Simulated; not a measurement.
# Ni2Ir2Be, PBE: a self-consistent calculation at fixed positions

Program: an electronic-structure code (development build), plane waves with its own PAW datasets. The cell is a known structure type with other elements put in, at an estimated volume. It was generated, and needn't be a real material.

## Input

Lengths are in Å, energies in eV and positions fractional. Keys for the starting density, mixing and convergence are left out.

```yaml
crystal:
  lattice:
    - [0.0, 3.579097, 0.0]
    - [3.579097, 0.0, 0.0]
    - [1.789549, 1.789549, -4.35088]
  atoms:
    - { symbol: Ni, position: [0.75, 0.25, 0.5] }
    - { symbol: Ni, position: [0.25, 0.75, 0.5] }
    - { symbol: Ir, position: [0.375, 0.375, 0.25] }
    - { symbol: Ir, position: [0.625, 0.625, 0.75] }
    - { symbol: Be, position: [0.0, 0.0, 0.0] }
kpoints:
  mp_grid: { grid: [5, 5, 4], shift: [0.5, 0.5, 0.0] }
magnetization:
  spin_polarized: false
scf:
  occupations: { method: cold, width: 0.2453 }
  lower_state_search: "off"
hamiltonian:
  pseudopotentials: { kind: paw }
  xc: pbe
basis:
  ecutwfc: 420
```

## Result

- Free energy: -35633.0369 eV per cell, -7126.6074 eV per atom (its zero depends on the PAW datasets)
- Energy extrapolated to zero smearing: -35633.0379 eV per cell
- Valence electrons: 72
- k-points at the start of the run: 33
- Spin: not polarised

Electrons near each atom are the smooth valence density's integral over a sphere (radii in Å: Ni 1.38, Ir 1.40, Be 1.31). The spheres may overlap, only waves up to 11 Å⁻¹ are summed, and the values aren't ionic charges.

| Atom | Electrons |
|---|---|
| Ni 1 | 19.99 |
| Ni 2 | 19.99 |
| Ir 3 | 17.45 |
| Ir 4 | 17.45 |
| Be 5 | 1.61 |

Long-wave Fourier components of the smooth valence density, as its integral over the cell times exp(-iG·r), in electrons:

| h k l | d, Å | Re | Im |
|---|---|---|---|
| 0 0 1 | 4.351 | -30.1 | 0.00 |
| 0 1 0 | 3.310 | -14.7 | 0.00 |
| 0 1 1 | 3.310 | -14.7 | 0.00 |
| 1 0 0 | 3.310 | -14.7 | 0.00 |
| 1 0 1 | 3.310 | -14.7 | 0.00 |
| 1 1 1 | 2.531 | -8.18 | 0.00 |
| 1 -1 0 | 2.531 | -8.19 | 0.00 |
| 0 1 -1 | 2.253 | 9.99 | 0.00 |
| 1 0 -1 | 2.253 | 9.99 | 0.00 |
| 0 1 2 | 2.253 | 9.99 | 0.00 |
| 1 0 2 | 2.253 | 9.99 | 0.00 |
| 1 1 0 | 2.188 | 22.5 | 0.00 |
| 1 1 2 | 2.188 | 22.5 | 0.00 |
| 1 -1 1 | 2.188 | 22.5 | 0.00 |

This state isn't known to be the ground state.
